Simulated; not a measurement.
# Si2Be2N2, a composed functional: a self-consistent calculation at fixed positions

Program: an electronic-structure code (development build), plane waves with its own PAW datasets. The cell is a known structure type with other elements put in, at an estimated volume. It was generated, and needn't be a real material.

## Input

Lengths are in Å, energies in eV and positions fractional. Keys for the starting density, mixing and convergence are left out.

```yaml
crystal:
  lattice:
    - [2.866541, 0.0, 0.0]
    - [0.0, 2.866541, 0.0]
    - [0.0, 0.0, 7.257065]
  atoms:
    - { symbol: Si, position: [0.0, 0.5, 0.9] }
    - { symbol: Si, position: [0.5, 0.0, 0.1] }
    - { symbol: Be, position: [0.0, 0.5, 0.335] }
    - { symbol: Be, position: [0.5, 0.0, 0.665] }
    - { symbol: "N", position: [0.0, 0.5, 0.617] }
    - { symbol: "N", position: [0.5, 0.0, 0.383] }
kpoints:
  mp_grid: { grid: [6, 6, 3], shift: [0.5, 0.5, 0.5] }
magnetization:
  spin_polarized: false
scf:
  occupations: { method: fermi_dirac }
  lower_state_search: "off"
hamiltonian:
  pseudopotentials: { kind: paw }
  xc: { exchange: pbe, correlation: pbe }
basis:
  ecutwfc: 420
```

## Result

- Free energy: -2222.5940 eV per cell, -370.4323 eV per atom (its zero depends on the PAW datasets)
- Energy extrapolated to zero smearing: -2222.5682 eV per cell
- Valence electrons: 22
- k-points at the start of the run: 12
- Spin: not polarised

Electrons near each atom are the smooth valence density's integral over a sphere (radii in Å: Si 1.40, Be 1.31, N 1.02). The spheres may overlap, only waves up to 11 Å⁻¹ are summed, and the values aren't ionic charges.

| Atom | Electrons |
|---|---|
| Si 1 | 3.68 |
| Si 2 | 3.68 |
| Be 3 | 2.05 |
| Be 4 | 2.05 |
| N 5 | 4.73 |
| N 6 | 4.73 |

Long-wave Fourier components of the smooth valence density, as its integral over the cell times exp(-iG·r), in electrons:

| h k l | d, Å | Re | Im |
|---|---|---|---|
| 0 0 1 | 7.257 | -3.45 | 0.00 |
| 0 0 2 | 3.628 | 1.13 | 0.00 |
| 0 1 1 | 2.666 | 0.00 | -4.31 |
| 0 1 -1 | 2.666 | 0.00 | 4.31 |
| 1 0 1 | 2.666 | 0.00 | 4.31 |
| 1 0 -1 | 2.666 | 0.00 | -4.31 |
| 0 0 3 | 2.419 | 3.66 | 0.00 |
| 0 1 2 | 2.249 | 0.00 | 4.25 |
| 0 1 -2 | 2.249 | 0.00 | -4.25 |
| 1 0 2 | 2.249 | 0.00 | -4.25 |
| 1 0 -2 | 2.249 | 0.00 | 4.25 |
| 1 1 0 | 2.027 | -4.22 | 0.00 |
| 1 -1 0 | 2.027 | -4.22 | 0.00 |
| 1 1 1 | 1.952 | 2.84 | 0.00 |

This state isn't known to be the ground state.
